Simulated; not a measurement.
# Lu2O6B2, HSE06: a self-consistent calculation at fixed positions

Program: an electronic-structure code (development build), plane waves with its own PAW datasets. The cell matches entry 2300379 of the Crystallography Open Database, at 0.984 times its volume per atom.

## Input

Lengths are in Å, energies in eV and positions fractional. Keys for the starting density, mixing and convergence are left out.

```yaml
crystal:
  lattice:
    - [2.444247, 4.233555, 0.0]
    - [-2.444247, 4.233555, 0.0]
    - [-2.444247, 1.411182, 5.374528]
  atoms:
    - { symbol: Lu, position: [0.0, 0.0, 0.0] }
    - { symbol: Lu, position: [0.5, 0.0, 0.5] }
    - { symbol: O, position: [0.9713, 0.7787, 0.75] }
    - { symbol: O, position: [0.25, 0.2213, 0.75] }
    - { symbol: O, position: [0.5287, 0.5, 0.75] }
    - { symbol: O, position: [0.0287, 0.2213, 0.25] }
    - { symbol: O, position: [0.75, 0.7787, 0.25] }
    - { symbol: O, position: [0.4713, 0.5, 0.25] }
    - { symbol: B, position: [0.25, 0.5, 0.75] }
    - { symbol: B, position: [0.75, 0.5, 0.25] }
kpoints:
  mp_grid: { grid: [3, 3, 2], shift: [0, 0, 0] }
magnetization:
  spin_polarized: false
scf:
  occupations: { method: fermi_dirac, width: 0.0108 }
hamiltonian:
  pseudopotentials: { kind: paw }
  xc: hse06
basis:
  ecutwfc: 420
```

## Result

The hybrid ran on the mesh above. Its free energy and density were then corrected to a 5×5×4 mesh, by adding the change that a PBE run showed between the two meshes.

- Free energy: -33196.4535 eV per cell, -3319.6454 eV per atom (its zero depends on the PAW datasets)
- Valence electrons: 92
- k-points at the start of the run: 8
- Spin: not polarised

Electrons near each atom are the smooth valence density's integral over a sphere (radii in Å: Lu 1.40, O 0.95, B 1.15). The spheres may overlap, only waves up to 11 Å⁻¹ are summed, and the values aren't ionic charges.

| Atom | Electrons |
|---|---|
| Lu 1 | 23.00 |
| Lu 2 | 23.00 |
| O 3 | 5.97 |
| O 4 | 5.97 |
| O 5 | 5.97 |
| O 6 | 5.97 |
| O 7 | 5.97 |
| O 8 | 5.97 |
| B 9 | 5.53 |
| B 10 | 5.53 |

Long-wave Fourier components of the smooth valence density, as its integral over the cell times exp(-iG·r), in electrons:

| h k l | d, Å | Re | Im |
|---|---|---|---|
| 0 1 0 | 3.748 | 28.7 | 0.00 |
| 1 0 -1 | 3.748 | 28.7 | 0.00 |
| 1 1 1 | 3.748 | 28.7 | 0.00 |
| 1 0 1 | 2.919 | 41.8 | 0.00 |
| 1 1 -1 | 2.919 | 41.8 | 0.00 |
| 0 1 2 | 2.919 | 41.8 | 0.00 |
| 0 0 2 | 2.687 | 4.70 | 0.00 |
| 1 2 1 | 2.444 | 21.6 | 0.00 |
| 1 -1 -1 | 2.444 | 21.6 | 0.00 |
| 2 1 0 | 2.444 | 21.6 | 0.00 |
| 1 2 0 | 2.225 | -16.4 | 0.00 |
| 1 -1 0 | 2.225 | 16.4 | 0.00 |
| 1 -1 -2 | 2.225 | -16.4 | 0.00 |
| 2 1 1 | 2.225 | -16.4 | 0.00 |

This state isn't known to be the ground state.
